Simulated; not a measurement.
# Sr2Rh4, a composed functional: a self-consistent calculation at fixed positions

Program: an electronic-structure code (development build), plane waves with its own PAW datasets. The cell is a known structure type with other elements put in, at an estimated volume. It was generated, and needn't be a real material.

## Input

Lengths are in Å, energies in eV and positions fractional. Keys for the starting density, mixing and convergence are left out.

```yaml
crystal:
  lattice:
    - [0.0, 3.836747, 3.836747]
    - [3.836747, 0.0, 3.836747]
    - [3.836747, 3.836747, 0.0]
  atoms:
    - { symbol: Sr, position: [0.0, 0.0, 0.0] }
    - { symbol: Sr, position: [0.25, 0.25, 0.25] }
    - { symbol: Rh, position: [0.625, 0.625, 0.625], spin: -1.0 }
    - { symbol: Rh, position: [0.125, 0.625, 0.625], spin: -1.0 }
    - { symbol: Rh, position: [0.625, 0.625, 0.125], spin: 1.0 }
    - { symbol: Rh, position: [0.625, 0.125, 0.625], spin: -1.0 }
kpoints:
  mp_grid: { grid: [4, 4, 4], shift: [0, 0, 0] }
magnetization:
  spin_polarized: true
scf:
  occupations: { method: cold, width: 0.0196 }
hamiltonian:
  pseudopotentials: { kind: paw }
  xc: { exchange: pbe, correlation: pbe, exx: { coeff: 0.128 } }
basis:
  ecutwfc: 420
```

## Result

- Free energy: -32706.2936 eV per cell, -5451.0489 eV per atom (its zero depends on the PAW datasets)
- Energy extrapolated to zero smearing: -32706.2936 eV per cell
- Valence electrons: 88
- k-points at the start of the run: 13
- Spin: collinear
- Total spin moment of the cell: about -0.2 μB

Electrons near each atom are the smooth valence density's integral over a sphere (radii in Å: Sr 1.40, Rh 1.40). The spheres may overlap, only waves up to 11 Å⁻¹ are summed, and the values aren't ionic charges. The spin moments are the program's own, from other spheres that don't overlap.

| Atom | Electrons | Spin moment, μB |
|---|---|---|
| Sr 1 | 8.20 | 0.00 |
| Sr 2 | 8.20 | 0.00 |
| Rh 3 | 16.30 | -0.06 |
| Rh 4 | 16.30 | -0.06 |
| Rh 5 | 16.30 | -0.07 |
| Rh 6 | 16.30 | -0.07 |

Long-wave Fourier components of the smooth valence density, as its integral over the cell times exp(-iG·r), in electrons:

| h k l | d, Å | Re | Im |
|---|---|---|---|
| 0 0 1 | 4.430 | -12.6 | 12.6 |
| 0 1 0 | 4.430 | -12.6 | 12.6 |
| 1 0 0 | 4.430 | -12.6 | 12.6 |
| 1 1 1 | 4.430 | -12.6 | -12.6 |
| 0 1 -1 | 2.713 | 7.94 | 0.00 |
| 1 0 -1 | 2.713 | 7.93 | 0.00 |
| 1 1 2 | 2.713 | 7.93 | 0.00 |
| 1 -1 0 | 2.713 | 7.93 | 0.00 |
| 1 2 1 | 2.713 | 7.93 | 0.00 |
| 2 1 1 | 2.713 | 7.94 | 0.00 |
| 0 1 2 | 2.314 | 14.8 | 14.8 |
| 0 2 1 | 2.314 | 14.8 | 14.8 |
| 1 0 2 | 2.314 | 14.8 | 14.8 |
| 1 -1 1 | 2.314 | 14.8 | -14.8 |

This state isn't known to be the ground state.
